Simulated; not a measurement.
# Zr4Re8, PBE: a self-consistent calculation at fixed positions

Program: an electronic-structure code (development build), plane waves with its own PAW datasets. The cell is strained, with displaced atoms. It was generated, and needn't be a real material.

## Input

Lengths are in Å, energies in eV and positions fractional. Keys for the starting density, mixing and convergence are left out.

```yaml
crystal:
  lattice:
    - [5.298679, -0.009398, 0.007391]
    - [-2.657479, 4.557736, 0.004405]
    - [0.012071, 0.015278, 8.590632]
  atoms:
    - { symbol: Zr, position: [0.320266, 0.737689, 0.060854] }
    - { symbol: Zr, position: [0.642322, 0.295112, 0.567473] }
    - { symbol: Zr, position: [0.350714, 0.674168, 0.461673] }
    - { symbol: Zr, position: [0.653723, 0.282636, 0.93834] }
    - { symbol: Re, position: [0.78863, 0.63799, 0.241224] }
    - { symbol: Re, position: [0.17339, 0.81422, 0.752163] }
    - { symbol: Re, position: [0.320586, 0.178566, 0.234552] }
    - { symbol: Re, position: [0.104429, 0.33579, 0.733072] }
    - { symbol: Re, position: [0.854258, 0.155604, 0.238] }
    - { symbol: Re, position: [0.649371, 0.825859, 0.762615] }
    - { symbol: Re, position: [0.980757, 0.008784, 0.965432] }
    - { symbol: Re, position: [0.037643, 0.036977, 0.527875] }
kpoints:
  mp_grid: { grid: [4, 4, 2], shift: [0.0, 0.0, 0.5] }
magnetization:
  spin_polarized: false
scf:
  occupations: { method: fermi_dirac }
  lower_state_search: "off"
hamiltonian:
  pseudopotentials: { kind: paw }
  xc: pbe
basis:
  ecutwfc: 420
```

## Result

- Free energy: -103679.2975 eV per cell, -8639.9415 eV per atom (its zero depends on the PAW datasets)
- Energy extrapolated to zero smearing: -103679.1267 eV per cell
- Valence electrons: 168
- k-points at the start of the run: 16
- Spin: not polarised

Electrons near each atom are the smooth valence density's integral over a sphere (radii in Å: Zr 1.40, Re 1.40). The spheres may overlap, only waves up to 11 Å⁻¹ are summed, and the values aren't ionic charges.

| Atom | Electrons |
|---|---|
| Zr 1 | 10.22 |
| Zr 2 | 10.16 |
| Zr 3 | 10.10 |
| Zr 4 | 10.28 |
| Re 5 | 13.79 |
| Re 6 | 14.27 |
| Re 7 | 13.98 |
| Re 8 | 14.52 |
| Re 9 | 13.89 |
| Re 10 | 14.26 |
| Re 11 | 14.21 |
| Re 12 | 14.09 |

Long-wave Fourier components of the smooth valence density, as its integral over the cell times exp(-iG·r), in electrons:

| h k l | d, Å | Re | Im |
|---|---|---|---|
| 0 0 1 | 8.591 | 2.54 | 7.33 |
| 1 -1 0 | 4.587 | 9.84 | 6.06 |
| 1 0 0 | 4.573 | 15.7 | -0.30 |
| 0 1 0 | 4.553 | 21.5 | -3.94 |
| 0 0 2 | 4.295 | -20.4 | -6.80 |
| 1 -1 1 | 4.047 | -14.3 | -8.50 |
| 1 -1 -1 | 4.045 | 7.75 | 4.93 |
| 1 0 1 | 4.043 | 8.16 | 10.5 |
| 1 0 -1 | 4.029 | -6.70 | -0.13 |
| 0 1 1 | 4.029 | -3.90 | 6.47 |
| 0 1 -1 | 4.017 | 14.3 | -0.85 |
| 1 0 2 | 3.137 | -8.20 | -5.24 |
| 1 -1 2 | 3.136 | -4.73 | -0.18 |
| 1 -1 -2 | 3.134 | -1.07 | -3.87 |

This state isn't known to be the ground state.
